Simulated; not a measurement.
# Cu2Cr4O8, r2SCAN: a self-consistent calculation at fixed positions

Program: an electronic-structure code (development build), plane waves with its own PAW datasets. The cell matches entry 2006190 of the Crystallography Open Database, at 1.029 times its volume per atom.

## Input

Lengths are in Å, energies in eV and positions fractional. Keys for the starting density, mixing and convergence are left out.

```yaml
crystal:
  lattice:
    - [-3.045866, 3.045866, 3.931596]
    - [3.045866, -3.045866, 3.931596]
    - [3.045866, 3.045866, -3.931596]
  atoms:
    - { symbol: Cu, position: [0.125, 0.875, 0.25] }
    - { symbol: Cu, position: [0.875, 0.125, 0.75] }
    - { symbol: Cr, position: [0.0, 0.5, 0.5] }
    - { symbol: Cr, position: [0.5, 0.5, 0.5] }
    - { symbol: Cr, position: [0.5, 0.5, 0.0] }
    - { symbol: Cr, position: [0.5, 0.0, 0.0] }
    - { symbol: O, position: [0.7152, 0.248, 0.4672] }
    - { symbol: O, position: [0.248, 0.2808, 0.5328] }
    - { symbol: O, position: [0.2808, 0.248, 0.0328] }
    - { symbol: O, position: [0.248, 0.7152, 0.9672] }
    - { symbol: O, position: [0.2848, 0.752, 0.5328] }
    - { symbol: O, position: [0.752, 0.2848, 0.0328] }
    - { symbol: O, position: [0.7192, 0.752, 0.9672] }
    - { symbol: O, position: [0.752, 0.7192, 0.4672] }
kpoints:
  mp_grid: { grid: [4, 4, 4], shift: [0.0, 0.0, 0.0] }
magnetization:
  spin_polarized: false
scf:
  occupations: { method: fermi_dirac }
  lower_state_search: "off"
hamiltonian:
  pseudopotentials: { kind: paw }
  xc: r2scan
basis:
  ecutwfc: 500
```

## Result

- Free energy: -31341.0440 eV per cell, -2238.6460 eV per atom (its zero depends on the PAW datasets)
- Energy extrapolated to zero smearing: -31340.7140 eV per cell
- Valence electrons: 142
- k-points at the start of the run: 13
- Spin: not polarised

Electrons near each atom are the smooth valence density's integral over a sphere (radii in Å: Cu 1.40, Cr 1.40, O 0.95). The spheres may overlap, only waves up to 11 Å⁻¹ are summed, and the values aren't ionic charges.

| Atom | Electrons |
|---|---|
| Cu 1 | 18.89 |
| Cu 2 | 18.89 |
| Cr 3 | 13.97 |
| Cr 4 | 13.97 |
| Cr 5 | 13.97 |
| Cr 6 | 13.97 |
| O 7 | 5.73 |
| O 8 | 5.73 |
| O 9 | 5.73 |
| O 10 | 5.73 |
| O 11 | 5.73 |
| O 12 | 5.73 |
| O 13 | 5.73 |
| O 14 | 5.73 |

Long-wave Fourier components of the smooth valence density, as its integral over the cell times exp(-iG·r), in electrons:

| h k l | d, Å | Re | Im |
|---|---|---|---|
| 0 1 0 | 4.816 | -3.44 | 0.00 |
| 0 1 -1 | 4.816 | 3.44 | 0.00 |
| 1 0 0 | 4.816 | -3.44 | 0.00 |
| 1 0 -1 | 4.816 | -3.44 | 0.00 |
| 1 -1 1 | 3.046 | -30.8 | 0.00 |
| 1 -1 -1 | 3.046 | 30.8 | 0.00 |
| 0 2 -1 | 2.904 | -28.4 | 0.00 |
| 1 1 0 | 2.904 | 28.4 | 0.00 |
| 1 1 -2 | 2.904 | -28.4 | 0.00 |
| 2 0 -1 | 2.904 | 28.4 | 0.00 |
| 0 1 1 | 2.574 | 32.3 | 0.00 |
| 0 1 -2 | 2.574 | -32.3 | 0.00 |
| 1 0 1 | 2.574 | -32.3 | 0.00 |
| 1 0 -2 | 2.574 | -32.3 | 0.00 |

This state isn't known to be the ground state.
